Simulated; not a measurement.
# Ti2Sb2, PBE0: a self-consistent calculation at fixed positions

Program: an electronic-structure code (development build), plane waves with its own PAW datasets. The cell matches entry 1531830 of the Crystallography Open Database, at 0.979 times its volume per atom.

## Input

Lengths are in Å, energies in eV and positions fractional. Keys for the starting density, mixing and convergence are left out.

```yaml
crystal:
  lattice:
    - [4.0740153, 0.0, 0.0]
    - [-2.03700765, 3.52819872, 0.0]
    - [0.0, 0.0, 6.23875479]
  atoms:
    - { symbol: Ti, position: [0.0, 0.0, 0.0], spin: 1.0 }
    - { symbol: Ti, position: [0.0, 0.0, 0.5], spin: -1.0 }
    - { symbol: Sb, position: [0.3333, 0.6667, 0.25] }
    - { symbol: Sb, position: [0.6666, 0.3333, 0.75] }
kpoints:
  mp_grid: { grid: [5, 5, 3], shift: [0, 0, 0] }
magnetization:
  spin_polarized: true
scf:
  occupations: { method: fermi_dirac, width: 0.0655 }
hamiltonian:
  pseudopotentials: { kind: paw }
  xc: pbe0
basis:
  ecutwfc: 420
```

## Result

- Free energy: -17976.5239 eV per cell, -4494.1310 eV per atom (its zero depends on the PAW datasets)
- Energy extrapolated to zero smearing: -17976.5232 eV per cell
- Valence electrons: 54
- k-points at the start of the run: 24
- Spin: collinear
- Total spin moment of the cell: about 0.0 μB

Electrons near each atom are the smooth valence density's integral over a sphere (radii in Å: Ti 1.40, Sb 1.40). The spheres may overlap, only waves up to 11 Å⁻¹ are summed, and the values aren't ionic charges. The spin moments are the program's own, from other spheres that don't overlap.

| Atom | Electrons | Spin moment, μB |
|---|---|---|
| Ti 1 | 10.76 | 0.68 |
| Ti 2 | 10.75 | -0.66 |
| Sb 3 | 13.33 | 0.00 |
| Sb 4 | 13.33 | 0.00 |

Long-wave Fourier components of the smooth valence density, as its integral over the cell times exp(-iG·r), in electrons:

| h k l | d, Å | Re | Im |
|---|---|---|---|
| 1 0 0 | 3.528 | 6.22 | 0.00 |
| 1 -1 0 | 3.528 | 6.22 | 0.00 |
| 0 1 0 | 3.528 | 6.22 | 0.00 |
| 0 0 2 | 3.119 | -3.76 | 0.00 |
| 1 0 1 | 3.071 | -15.7 | 0.00 |
| 1 0 -1 | 3.071 | 15.7 | 0.00 |
| 1 -1 1 | 3.071 | 15.7 | 0.00 |
| 1 -1 -1 | 3.071 | -15.7 | 0.00 |
| 0 1 1 | 3.071 | 15.7 | 0.00 |
| 0 1 -1 | 3.071 | -15.7 | 0.00 |
| 1 0 2 | 2.337 | 18.3 | 0.00 |
| 1 0 -2 | 2.337 | 18.3 | 0.00 |
| 1 -1 2 | 2.337 | 18.3 | 0.00 |
| 1 -1 -2 | 2.337 | 18.3 | 0.00 |

This state isn't known to be the ground state.
